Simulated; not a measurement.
# Y4Ga3Ru2, a composed functional: a self-consistent calculation at fixed positions

Program: an electronic-structure code (development build), plane waves with its own PAW datasets. The cell is a crystal's, with a point defect. It was generated, and needn't be a real material.

## Input

Lengths are in Å, energies in eV and positions fractional. Keys for the starting density, mixing and convergence are left out.

```yaml
crystal:
  lattice:
    - [7.361683, -0.017407, -0.011696]
    - [-0.017407, 7.292866, 0.021121]
    - [-0.0064, 0.011557, 4.025025]
  atoms:
    - { symbol: "Y", position: [0.17903, 0.679451, 0.494945] }
    - { symbol: "Y", position: [0.324353, 0.171452, 0.501135] }
    - { symbol: "Y", position: [0.826442, 0.323307, 0.498237] }
    - { symbol: "Y", position: [0.674272, 0.818585, 0.513324] }
    - { symbol: Ga, position: [0.12927, 0.371466, 0.003299] }
    - { symbol: Ga, position: [0.625258, 0.121923, 0.992386] }
    - { symbol: Ga, position: [0.865198, 0.623431, 0.997359] }
    - { symbol: Ru, position: [0.996225, 0.997459, 0.003296] }
    - { symbol: Ru, position: [0.495668, 0.500824, 0.001995] }
kpoints:
  mp_grid: { grid: [3, 3, 5], shift: [0.0, 0.5, 0.5] }
magnetization:
  spin_polarized: false
scf:
  occupations: { method: fermi_dirac }
  lower_state_search: "off"
hamiltonian:
  pseudopotentials: { kind: paw }
  xc:
    exchange: { pbe: { weight: 1.0, kappa: 0.582, mu: 0.2207 } }
    correlation: { pbe: { weight: 1.0, beta: 0.0741 } }
basis:
  ecutwfc: 420
```

## Result

- Free energy: -38449.1259 eV per cell, -4272.1251 eV per atom (its zero depends on the PAW datasets)
- Energy extrapolated to zero smearing: -38448.9876 eV per cell
- Valence electrons: 115
- k-points at the start of the run: 23
- Spin: not polarised

Electrons near each atom are the smooth valence density's integral over a sphere (radii in Å: Y 1.40, Ga 1.40, Ru 1.40). The spheres may overlap, only waves up to 11 Å⁻¹ are summed, and the values aren't ionic charges.

| Atom | Electrons |
|---|---|
| Y 1 | 8.80 |
| Y 2 | 8.80 |
| Y 3 | 8.86 |
| Y 4 | 8.83 |
| Ga 5 | 12.19 |
| Ga 6 | 12.08 |
| Ga 7 | 12.20 |
| Ru 8 | 14.72 |
| Ru 9 | 14.73 |

Long-wave Fourier components of the smooth valence density, as its integral over the cell times exp(-iG·r), in electrons:

| h k l | d, Å | Re | Im |
|---|---|---|---|
| 1 0 0 | 7.362 | 7.70 | 8.69 |
| 0 1 0 | 7.293 | -8.16 | -8.06 |
| 1 -1 0 | 5.193 | 10.1 | 0.67 |
| 1 1 0 | 5.169 | -2.44 | 10.6 |
| 0 0 1 | 4.025 | 27.6 | 0.40 |
| 2 0 0 | 3.681 | 5.63 | -8.80 |
| 0 2 0 | 3.646 | 7.19 | -10.2 |
| 1 0 -1 | 3.536 | 7.52 | 8.04 |
| 0 1 1 | 3.533 | -7.04 | -6.28 |
| 1 0 1 | 3.527 | 5.20 | 6.35 |
| 0 1 -1 | 3.515 | -6.52 | -7.53 |
| 2 -1 0 | 3.292 | 4.80 | -6.56 |
| 2 1 0 | 3.280 | -2.43 | -7.64 |
| 1 -2 0 | 3.274 | -5.12 | -7.41 |

This state isn't known to be the ground state.
